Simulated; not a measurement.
# TbSnNi, PBE: a self-consistent calculation at fixed positions

Program: an electronic-structure code (development build), plane waves with its own PAW datasets. The cell is a known structure type with other elements put in, then strained and with its atoms displaced. It was generated, and needn't be a real material.

## Input

Lengths are in Å, energies in eV and positions fractional. Keys for the starting density, mixing and convergence are left out.

```yaml
crystal:
  lattice:
    - [-0.058544, 3.275282, 3.227495]
    - [3.326206, -0.055957, 3.224908]
    - [3.325717, 3.272207, -0.055469]
  atoms:
    - { symbol: Tb, position: [0.015319, 0.051837, 0.967993] }
    - { symbol: Sn, position: [0.272601, 0.208842, 0.252794] }
    - { symbol: Ni, position: [0.552068, 0.49735, 0.456566] }
kpoints:
  mp_grid: { grid: [5, 5, 5], shift: [0.0, 0.0, 0.5] }
magnetization:
  spin_polarized: false
scf:
  occupations: { method: fermi_dirac }
  lower_state_search: "off"
hamiltonian:
  pseudopotentials: { kind: paw }
  xc: pbe
basis:
  ecutwfc: 420
```

## Result

- Free energy: -21802.2691 eV per cell, -7267.4230 eV per atom (its zero depends on the PAW datasets)
- Energy extrapolated to zero smearing: -21801.8450 eV per cell
- Valence electrons: 51
- k-points at the start of the run: 63
- Spin: not polarised

Electrons near each atom are the smooth valence density's integral over a sphere (radii in Å: Tb 1.40, Sn 1.40, Ni 1.38). The spheres may overlap, only waves up to 11 Å⁻¹ are summed, and the values aren't ionic charges.

| Atom | Electrons |
|---|---|
| Tb 1 | 17.00 |
| Sn 2 | 12.54 |
| Ni 3 | 17.29 |

Long-wave Fourier components of the smooth valence density, as its integral over the cell times exp(-iG·r), in electrons:

| h k l | d, Å | Re | Im |
|---|---|---|---|
| 1 0 0 | 3.837 | -2.06 | -6.17 |
| 0 0 1 | 3.834 | -1.32 | -11.1 |
| 0 1 0 | 3.834 | 0.44 | -14.1 |
| 1 1 1 | 3.748 | -2.78 | 7.19 |
| 0 1 1 | 3.354 | 17.5 | 0.38 |
| 1 0 1 | 3.301 | 17.8 | 1.92 |
| 1 1 0 | 3.253 | 16.0 | -10.4 |
| 1 -1 0 | 2.374 | 26.4 | -4.35 |
| 1 0 -1 | 2.356 | 25.0 | -10.2 |
| 0 1 -1 | 2.336 | 25.5 | -5.97 |
| 1 1 2 | 2.332 | 26.9 | 3.09 |
| 1 2 1 | 2.315 | 25.4 | -2.86 |
| 2 1 1 | 2.298 | 25.7 | -7.25 |
| 1 -1 -1 | 2.031 | 1.27 | 11.2 |

This state isn't known to be the ground state.
